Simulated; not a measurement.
# Hg2O4Rb4, r2SCAN: a self-consistent calculation at fixed positions

Program: an electronic-structure code (development build), plane waves with its own PAW datasets. The cell is strained, with displaced atoms. It was generated, and needn't be a real material.

## Input

Lengths are in Å, energies in eV and positions fractional. Keys for the starting density, mixing and convergence are left out.

```yaml
crystal:
  lattice:
    - [-2.037933, 2.152741, 7.189468]
    - [4.097683, -0.025969, 0.01389]
    - [-0.051937, 8.343273, 0.062716]
  atoms:
    - { symbol: Hg, position: [0.996507, 0.997038, 0.997187] }
    - { symbol: Hg, position: [0.006387, 0.9825, 0.49811] }
    - { symbol: O, position: [0.284528, 0.132962, 0.932419] }
    - { symbol: O, position: [0.269335, 0.137042, 0.416576] }
    - { symbol: O, position: [0.725611, 0.86052, 0.553494] }
    - { symbol: O, position: [0.714915, 0.871785, 0.071268] }
    - { symbol: Rb, position: [0.673415, 0.330866, 0.819398] }
    - { symbol: Rb, position: [0.654325, 0.339963, 0.329932] }
    - { symbol: Rb, position: [0.327477, 0.652649, 0.661284] }
    - { symbol: Rb, position: [0.33381, 0.676095, 0.170225] }
kpoints:
  mp_grid: { grid: [3, 5, 3], shift: [0.0, 0.0, 0.5] }
magnetization:
  spin_polarized: false
scf:
  occupations: { method: fermi_dirac }
  lower_state_search: "off"
hamiltonian:
  pseudopotentials: { kind: paw }
  xc: r2scan
basis:
  ecutwfc: 500
```

## Result

- Free energy: -43042.7896 eV per cell, -4304.2790 eV per atom (its zero depends on the PAW datasets)
- Energy extrapolated to zero smearing: -43042.7896 eV per cell
- Valence electrons: 100
- k-points at the start of the run: 23
- Spin: not polarised

Electrons near each atom are the smooth valence density's integral over a sphere (radii in Å: Hg 1.40, O 0.95, Rb 1.40). The spheres may overlap, only waves up to 11 Å⁻¹ are summed, and the values aren't ionic charges.

| Atom | Electrons |
|---|---|
| Hg 1 | 18.72 |
| Hg 2 | 18.94 |
| O 3 | 5.55 |
| O 4 | 5.67 |
| O 5 | 5.58 |
| O 6 | 5.57 |
| Rb 7 | 7.48 |
| Rb 8 | 7.49 |
| Rb 9 | 7.48 |
| Rb 10 | 7.50 |

Long-wave Fourier components of the smooth valence density, as the integral over the cell of the density times exp(-iG·r), in electrons:

| h k l | d, Å | Re | Im |
|---|---|---|---|
| 0 0 1 | 7.979 | -0.81 | -1.03 |
| 1 0 0 | 7.180 | 16.8 | -0.61 |
| 1 0 1 | 6.337 | -0.90 | 1.86 |
| 1 0 -1 | 4.698 | 0.29 | -0.30 |
| 1 0 2 | 4.022 | 33.3 | 1.07 |
| 0 0 2 | 3.989 | 31.6 | 1.28 |
| 0 1 0 | 3.947 | 32.5 | 1.85 |
| 1 -1 0 | 3.933 | 31.9 | -2.19 |
| 2 0 1 | 3.704 | -0.30 | 2.40 |
| 1 -1 1 | 3.666 | -1.09 | 1.20 |
| 0 1 1 | 3.636 | 1.81 | -2.54 |
| 2 0 0 | 3.590 | -1.29 | -1.15 |
| 0 1 -1 | 3.448 | 0.49 | -0.65 |
| 1 -1 -1 | 3.404 | -1.08 | 2.68 |

This state isn't known to be the ground state.
